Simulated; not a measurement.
# Nb2S4, r2SCAN: a self-consistent calculation at fixed positions

Program: an electronic-structure code (development build), plane waves with its own PAW datasets. The cell is a known structure type with other elements put in, at an estimated volume. It was generated, and needn't be a real material.

## Input

Lengths are in Å, energies in eV and positions fractional. Keys for the starting density, mixing and convergence are left out.

```yaml
crystal:
  lattice:
    - [1.577515, 2.732336, 0.0]
    - [-1.577515, 2.732336, 0.0]
    - [0.0, 0.0, 12.330155]
  atoms:
    - { symbol: Nb, position: [0.33333, 0.33334, 0.25] }
    - { symbol: Nb, position: [0.66666, 0.66667, 0.75] }
    - { symbol: S, position: [0.33333, 0.33334, 0.6225] }
    - { symbol: S, position: [0.66666, 0.66667, 0.1225] }
    - { symbol: S, position: [0.33333, 0.33334, 0.8775] }
    - { symbol: S, position: [0.66667, 0.66667, 0.3775] }
kpoints:
  mp_grid: { grid: [7, 7, 2], shift: [0.0, 0.0, 0.5] }
magnetization:
  spin_polarized: false
scf:
  occupations: { method: fermi_dirac, width: 0.0267 }
  lower_state_search: "off"
hamiltonian:
  pseudopotentials: { kind: paw }
  xc: r2scan
basis:
  ecutwfc: 500
```

## Result

- Free energy: -12756.9064 eV per cell, -2126.1511 eV per atom (its zero depends on the PAW datasets)
- Energy extrapolated to zero smearing: -12756.8989 eV per cell
- Valence electrons: 50
- k-points at the start of the run: 8
- Spin: not polarised

Electrons near each atom are the smooth valence density's integral over a sphere (radii in Å: Nb 1.40, S 1.32). The spheres may overlap, only waves up to 11 Å⁻¹ are summed, and the values aren't ionic charges.

| Atom | Electrons |
|---|---|
| Nb 1 | 11.77 |
| Nb 2 | 11.77 |
| S 3 | 5.57 |
| S 4 | 5.57 |
| S 5 | 5.57 |
| S 6 | 5.57 |

Long-wave Fourier components of the smooth valence density, as its integral over the cell times exp(-iG·r), in electrons:

| h k l | d, Å | Re | Im |
|---|---|---|---|
| 0 0 2 | 6.165 | -21.1 | 0.00 |
| 0 0 4 | 3.083 | 2.98 | 0.00 |
| 0 1 0 | 2.732 | -10.6 | 0.00 |
| 1 0 0 | 2.732 | -10.6 | 0.00 |
| 1 1 0 | 2.732 | -10.6 | 0.00 |
| 0 1 1 | 2.668 | -5.06 | 0.00 |
| 0 1 -1 | 2.668 | 5.06 | 0.00 |
| 1 0 1 | 2.668 | -5.06 | 0.00 |
| 1 0 -1 | 2.668 | 5.06 | 0.00 |
| 1 1 1 | 2.668 | 5.06 | 0.00 |
| 1 1 -1 | 2.668 | -5.06 | 0.00 |
| 0 1 2 | 2.498 | 5.34 | 0.00 |
| 0 1 -2 | 2.498 | 5.34 | 0.00 |
| 1 0 2 | 2.498 | 5.34 | 0.00 |

This state isn't known to be the ground state.
